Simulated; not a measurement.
# Cd4H8O8, a composed functional: a self-consistent calculation at fixed positions

Program: an electronic-structure code (development build), plane waves with its own PAW datasets. The cell is strained, with displaced atoms. It was generated, and needn't be a real material.

## Input

Lengths are in Å, energies in eV and positions fractional. Keys for the starting density, mixing and convergence are left out.

```yaml
crystal:
  lattice:
    - [2.725148, -4.909992, 1.627221]
    - [5.61209, 0.037421, -0.007955]
    - [-0.188503, 0.011481, 6.56287]
  atoms:
    - { symbol: Cd, position: [0.694554, 0.145676, 0.571499] }
    - { symbol: Cd, position: [0.706793, 0.149013, 0.073395] }
    - { symbol: Cd, position: [0.319931, 0.85432, 0.92595] }
    - { symbol: Cd, position: [0.316135, 0.84127, 0.425201] }
    - { symbol: H, position: [0.312831, 0.366979, 0.913338] }
    - { symbol: H, position: [0.320856, 0.354013, 0.424856] }
    - { symbol: H, position: [0.673445, 0.676592, 0.593489] }
    - { symbol: H, position: [0.675666, 0.688382, 0.07279] }
    - { symbol: H, position: [0.001886, 0.498783, 0.414584] }
    - { symbol: H, position: [0.986349, 0.510501, 0.915317] }
    - { symbol: O, position: [0.00572, 0.111276, 0.25316] }
    - { symbol: O, position: [0.002538, 0.116167, 0.743823] }
    - { symbol: O, position: [0.444448, 0.149199, 0.891977] }
    - { symbol: O, position: [0.446267, 0.161182, 0.388468] }
    - { symbol: O, position: [0.569045, 0.598827, 0.605214] }
    - { symbol: O, position: [0.567743, 0.597099, 0.099592] }
    - { symbol: H, position: [0.986492, 0.682809, 0.118595] }
    - { symbol: H, position: [0.984296, 0.677529, 0.627836] }
    - { symbol: O, position: [0.988841, 0.672066, 0.484788] }
    - { symbol: O, position: [0.995491, 0.697505, 0.970925] }
kpoints:
  mp_grid: { grid: [4, 4, 3], shift: [0.5, 0.0, 0.0] }
magnetization:
  spin_polarized: false
scf:
  occupations: { method: fermi_dirac, width: 0.0296 }
  lower_state_search: "off"
hamiltonian:
  pseudopotentials: { kind: paw }
  xc: { exchange: slater, correlation: pbe }
basis:
  ecutwfc: 420
```

## Result

- Free energy: -36749.8388 eV per cell, -1837.4919 eV per atom (its zero depends on the PAW datasets)
- Energy extrapolated to zero smearing: -36749.8382 eV per cell
- Valence electrons: 136
- k-points at the start of the run: 24
- Spin: not polarised

Electrons near each atom are the smooth valence density's integral over a sphere (radii in Å: Cd 1.40, H 0.66, O 0.95). The spheres may overlap, only waves up to 11 Å⁻¹ are summed, and the values aren't ionic charges.

| Atom | Electrons |
|---|---|
| Cd 1 | 18.94 |
| Cd 2 | 18.94 |
| Cd 3 | 18.99 |
| Cd 4 | 18.88 |
| H 5 | 0.80 |
| H 6 | 1.07 |
| H 7 | 1.30 |
| H 8 | 1.07 |
| H 9 | 0.87 |
| H 10 | 0.69 |
| O 11 | 5.47 |
| O 12 | 5.46 |
| O 13 | 5.72 |
| O 14 | 5.82 |
| O 15 | 5.87 |
| O 16 | 5.80 |
| H 17 | 1.04 |
| H 18 | 1.13 |
| O 19 | 5.97 |
| O 20 | 5.87 |

Long-wave Fourier components of the smooth valence density, as its integral over the cell times exp(-iG·r), in electrons:

| h k l | d, Å | Re | Im |
|---|---|---|---|
| 0 0 1 | 6.234 | -0.24 | 0.46 |
| 1 0 0 | 4.931 | -21.1 | 2.68 |
| 0 1 0 | 4.904 | 37.6 | 1.82 |
| 1 1 0 | 4.847 | 32.9 | -1.28 |
| 1 0 1 | 4.636 | 0.23 | 0.00 |
| 0 1 -1 | 4.235 | 2.00 | -0.20 |
| 1 1 1 | 4.099 | 0.52 | -2.92 |
| 1 1 -1 | 3.603 | 0.23 | 0.20 |
| 0 1 1 | 3.561 | 0.79 | 0.17 |
| 1 0 -1 | 3.387 | 0.29 | 0.34 |
| 0 0 2 | 3.117 | 38.7 | 2.71 |
| 1 0 2 | 3.110 | 32.8 | 1.56 |
| 1 -1 1 | 2.927 | 1.29 | -0.37 |
| 0 1 -2 | 2.870 | 28.5 | 3.67 |

This state isn't known to be the ground state.
